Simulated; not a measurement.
# In4P6, r2SCAN: a self-consistent calculation at fixed positions

Program: an electronic-structure code (development build), plane waves with its own PAW datasets. The cell is a known structure type with other elements put in, at an estimated volume. It was generated, and needn't be a real material.

## Input

Lengths are in Å, energies in eV and positions fractional. Keys for the starting density, mixing and convergence are left out.

```yaml
crystal:
  lattice:
    - [-4.401825, 0.0, 4.113727]
    - [4.401825, 0.0, 4.113727]
    - [0.0, 6.679214, 4.113727]
  atoms:
    - { symbol: In, position: [0.718, 0.282, 0.0] }
    - { symbol: In, position: [0.282, 0.718, 0.0] }
    - { symbol: In, position: [0.75, 0.25, 0.5] }
    - { symbol: In, position: [0.25, 0.75, 0.5] }
    - { symbol: P, position: [0.1333, 0.1333, 0.147] }
    - { symbol: P, position: [0.2803, 0.2803, 0.853] }
    - { symbol: P, position: [0.8667, 0.8667, 0.853] }
    - { symbol: P, position: [0.7197, 0.7197, 0.147] }
    - { symbol: P, position: [0.8519, 0.8519, 0.2962] }
    - { symbol: P, position: [0.1481, 0.1481, 0.7038] }
kpoints:
  mp_grid: { grid: [4, 4, 3], shift: [0.0, 0.0, 0.0] }
magnetization:
  spin_polarized: false
scf:
  occupations: { method: fermi_dirac }
  lower_state_search: "off"
hamiltonian:
  pseudopotentials: { kind: paw }
  xc: r2scan
basis:
  ecutwfc: 500
```

## Result

- Free energy: -26998.3816 eV per cell, -2699.8382 eV per atom (its zero depends on the PAW datasets)
- Energy extrapolated to zero smearing: -26998.3531 eV per cell
- Valence electrons: 82
- k-points at the start of the run: 17
- Spin: not polarised

Electrons near each atom are the smooth valence density's integral over a sphere (radii in Å: In 1.40, P 1.39). The spheres may overlap, only waves up to 11 Å⁻¹ are summed, and the values aren't ionic charges.

| Atom | Electrons |
|---|---|
| In 1 | 11.29 |
| In 2 | 11.29 |
| In 3 | 11.26 |
| In 4 | 11.26 |
| P 5 | 5.22 |
| P 6 | 5.21 |
| P 7 | 5.22 |
| P 8 | 5.21 |
| P 9 | 5.19 |
| P 10 | 5.19 |

Long-wave Fourier components of the smooth valence density, as its integral over the cell times exp(-iG·r), in electrons:

| h k l | d, Å | Re | Im |
|---|---|---|---|
| 0 0 1 | 6.679 | 7.44 | 0.00 |
| 0 1 0 | 5.482 | 3.63 | 0.00 |
| 0 1 1 | 5.482 | 3.63 | 0.00 |
| 1 0 0 | 5.482 | 3.63 | 0.00 |
| 1 0 1 | 5.482 | 3.63 | 0.00 |
| 1 -1 0 | 4.402 | -18.7 | 0.00 |
| 1 1 1 | 4.114 | -4.16 | 0.00 |
| 1 -1 1 | 3.675 | 6.03 | 0.00 |
| 1 -1 -1 | 3.675 | 6.03 | 0.00 |
| 0 1 2 | 3.578 | -7.51 | 0.00 |
| 0 1 -1 | 3.578 | -7.51 | 0.00 |
| 1 0 2 | 3.578 | -7.51 | 0.00 |
| 1 0 -1 | 3.578 | -7.51 | 0.00 |
| 1 1 0 | 3.503 | 27.6 | 0.00 |

This state isn't known to be the ground state.
